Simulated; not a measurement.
# O6Rb2C4B2, r2SCAN: a self-consistent calculation at fixed positions

Program: an electronic-structure code (development build), plane waves with its own PAW datasets. The cell is a known structure type with other elements put in, at an estimated volume, with no exact symmetry. It was generated, and needn't be a real material.

## Input

Lengths are in Å, energies in eV and positions fractional. Keys for the starting density, mixing and convergence are left out.

```yaml
crystal:
  lattice:
    - [5.40860554, -0.16575123, -0.0219222]
    - [-0.15350787, 4.98311189, 0.00629545]
    - [-0.01983494, 0.0061499, 4.76691683]
  atoms:
    - { symbol: O, position: [0.256584, 0.963941, 0.64858] }
    - { symbol: O, position: [0.257908, 0.525044, 0.657476] }
    - { symbol: O, position: [0.742266, 0.044226, 0.351192] }
    - { symbol: O, position: [0.746154, 0.448877, 0.338097] }
    - { symbol: Rb, position: [0.742963, 0.755809, 0.888624] }
    - { symbol: Rb, position: [0.247946, 0.249696, 0.107257] }
    - { symbol: O, position: [0.250993, 0.747089, 0.034437] }
    - { symbol: O, position: [0.753045, 0.24872, 0.960766] }
    - { symbol: C, position: [0.48032, 0.751772, 0.359376] }
    - { symbol: C, position: [0.028899, 0.754343, 0.363866] }
    - { symbol: C, position: [0.978461, 0.256538, 0.641539] }
    - { symbol: C, position: [0.524497, 0.256591, 0.633314] }
    - { symbol: B, position: [0.260736, 0.751073, 0.78996] }
    - { symbol: B, position: [0.742363, 0.245202, 0.215573] }
kpoints:
  mp_grid: { grid: [4, 4, 4], shift: [0.5, 0.5, 0.0] }
magnetization:
  spin_polarized: false
scf:
  occupations: { method: fermi_dirac }
  lower_state_search: "off"
hamiltonian:
  pseudopotentials: { kind: paw }
  xc: r2scan
basis:
  ecutwfc: 500
```

## Result

- Free energy: -11252.0533 eV per cell, -803.7181 eV per atom (its zero depends on the PAW datasets)
- Energy extrapolated to zero smearing: -11251.9212 eV per cell
- Valence electrons: 76
- k-points at the start of the run: 32
- Spin: not polarised

Electrons near each atom are the smooth valence density's integral over a sphere (radii in Å: O 0.95, Rb 1.40, C 1.06, B 1.15). The spheres may overlap, only waves up to 11 Å⁻¹ are summed, and the values aren't ionic charges.

| Atom | Electrons |
|---|---|
| O 1 | 5.93 |
| O 2 | 5.90 |
| O 3 | 6.02 |
| O 4 | 6.05 |
| Rb 5 | 7.71 |
| Rb 6 | 7.72 |
| O 7 | 6.12 |
| O 8 | 6.06 |
| C 9 | 3.12 |
| C 10 | 3.10 |
| C 11 | 3.12 |
| C 12 | 3.13 |
| B 13 | 7.53 |
| B 14 | 8.28 |

Long-wave Fourier components of the smooth valence density, as its integral over the cell times exp(-iG·r), in electrons:

| h k l | d, Å | Re | Im |
|---|---|---|---|
| 1 0 0 | 5.401 | -1.29 | -0.01 |
| 0 1 0 | 4.976 | 0.12 | -1.12 |
| 0 0 1 | 4.767 | 1.21 | 0.12 |
| 1 -1 0 | 3.777 | -9.02 | 0.91 |
| 1 0 -1 | 3.588 | -8.98 | 0.05 |
| 1 0 1 | 3.560 | 9.74 | -0.16 |
| 1 1 0 | 3.553 | 9.02 | -0.06 |
| 0 1 1 | 3.446 | -3.67 | 0.40 |
| 0 1 -1 | 3.438 | 3.01 | 0.70 |
| 1 -1 -1 | 2.971 | 1.16 | -0.34 |
| 1 -1 1 | 2.950 | -0.45 | 1.37 |
| 1 1 -1 | 2.854 | -0.11 | 0.40 |
| 1 1 1 | 2.843 | -0.03 | -0.99 |
| 2 0 0 | 2.700 | -27.1 | -0.27 |

This state isn't known to be the ground state.
